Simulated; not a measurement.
# SrI4, LDA: a self-consistent calculation at fixed positions

Program: an electronic-structure code (development build), plane waves with its own PAW datasets. The system is an isolated atom, molecule or cluster in a periodic box.

## Input

Lengths are in Å, energies in eV and positions fractional. Keys for the starting density, mixing and convergence are left out.

```yaml
crystal:
  lattice:
    - [16.932027, 0.0, 0.0]
    - [0.0, 17.560399, 0.0]
    - [0.0, 0.0, 14.470934]
  atoms:
    - { symbol: Sr, position: [0.507191892, 0.495854825, 0.491917685] }
    - { symbol: I, position: [0.597367747, 0.660886983, 0.508115487] }
    - { symbol: I, position: [0.351697983, 0.576715459, 0.411511791] }
    - { symbol: I, position: [0.420953063, 0.339113017, 0.484518861] }
    - { symbol: I, position: [0.648302017, 0.420831326, 0.588488209] }
kpoints:
  mp_grid: { grid: [1, 1, 1], shift: [0.0, 0.0, 0.0] }
magnetization:
  spin_polarized: false
scf:
  occupations: { method: cold, width: 0.0229 }
  lower_state_search: "off"
hamiltonian:
  pseudopotentials: { kind: paw }
  xc: lda
basis:
  ecutwfc: 420
```

## Result

- Free energy: -32868.2298 eV per cell, -6573.6460 eV per atom (its zero depends on the PAW datasets)
- Energy extrapolated to zero smearing: -32868.2294 eV per cell
- Valence electrons: 78
- k-points at the start of the run: 1
- Spin: not polarised

Electrons near each atom are the smooth valence density's integral over a sphere (radii in Å: Sr 1.40, I 1.40). The spheres may overlap, only waves up to 11 Å⁻¹ are summed, and the values aren't ionic charges.

| Atom | Electrons |
|---|---|
| Sr 1 | 7.99 |
| I 2 | 14.99 |
| I 3 | 15.00 |
| I 4 | 15.01 |
| I 5 | 15.02 |

Long-wave Fourier components of the smooth valence density, as its integral over the cell times exp(-iG·r), in electrons:

| h k l | d, Å | Re | Im |
|---|---|---|---|
| 0 1 0 | 17.560 | -56.8 | -0.46 |
| 1 0 0 | 16.932 | -57.7 | 2.05 |
| 0 0 1 | 14.471 | -70.6 | -1.22 |
| 1 1 0 | 12.189 | 39.0 | 0.06 |
| 1 -1 0 | 12.189 | 43.4 | -2.37 |
| 0 1 1 | 11.168 | 56.8 | 1.28 |
| 0 1 -1 | 11.168 | 44.7 | -0.53 |
| 1 0 1 | 11.001 | 38.0 | -0.87 |
| 1 0 -1 | 11.001 | 68.1 | -3.18 |
| 1 1 1 | 9.322 | -23.8 | -0.47 |
| 1 1 -1 | 9.322 | -43.1 | 0.55 |
| 1 -1 1 | 9.322 | -25.7 | 1.12 |
| 1 -1 -1 | 9.322 | -57.0 | 3.43 |
| 0 2 0 | 8.780 | 12.4 | 0.71 |

This state isn't known to be the ground state.
